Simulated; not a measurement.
# BiCm, LDA: a self-consistent calculation at fixed positions

Program: an electronic-structure code (development build), plane waves with its own PAW datasets. The cell matches entry 1527406 of the Crystallography Open Database, at 1.008 times its volume per atom.

## Input

Lengths are in Å, energies in eV and positions fractional. Keys for the starting density, mixing and convergence are left out.

```yaml
crystal:
  lattice:
    - [0.0, 3.172031, 3.172031]
    - [3.172031, 0.0, 3.172031]
    - [3.172031, 3.172031, 0.0]
  atoms:
    - { symbol: Bi, position: [0.0, 0.0, 0.0] }
    - { symbol: Cm, position: [0.5, 0.5, 0.5] }
kpoints:
  mp_grid: { grid: [5, 5, 5], shift: [0.0, 0.0, 0.0] }
magnetization:
  spin_polarized: false
scf:
  occupations: { method: fermi_dirac }
  lower_state_search: "off"
hamiltonian:
  pseudopotentials: { kind: paw }
  xc: lda
basis:
  ecutwfc: 420
```

## Result

- Free energy: -27864.6728 eV per cell, -13932.3364 eV per atom (its zero depends on the PAW datasets)
- Energy extrapolated to zero smearing: -27864.2952 eV per cell
- Valence electrons: 33
- k-points at the start of the run: 10
- Spin: not polarised

Electrons near each atom are the smooth valence density's integral over a sphere (radii in Å: Bi 1.40, Cm 1.40). The spheres may overlap, only waves up to 11 Å⁻¹ are summed, and the values aren't ionic charges.

| Atom | Electrons |
|---|---|
| Bi 1 | 13.06 |
| Cm 2 | 15.46 |

Long-wave Fourier components of the smooth valence density, as its integral over the cell times exp(-iG·r), in electrons:

| h k l | d, Å | Re | Im |
|---|---|---|---|
| 0 1 0 | 3.663 | -1.88 | 0.00 |
| 1 0 0 | 3.663 | -1.88 | 0.00 |
| 0 0 1 | 3.663 | -1.88 | 0.00 |
| 1 1 1 | 3.663 | -1.88 | 0.00 |
| 1 1 0 | 3.172 | 18.5 | 0.00 |
| 0 1 1 | 3.172 | 18.5 | 0.00 |
| 1 0 1 | 3.172 | 18.5 | 0.00 |
| 1 -1 0 | 2.243 | 12.0 | 0.00 |
| 0 1 -1 | 2.243 | 12.0 | 0.00 |
| 1 0 -1 | 2.243 | 12.0 | 0.00 |
| 1 2 1 | 2.243 | 12.0 | 0.00 |
| 2 1 1 | 2.243 | 12.0 | 0.00 |
| 1 1 2 | 2.243 | 12.0 | 0.00 |
| 0 2 1 | 1.913 | -1.17 | 0.00 |

This state isn't known to be the ground state.
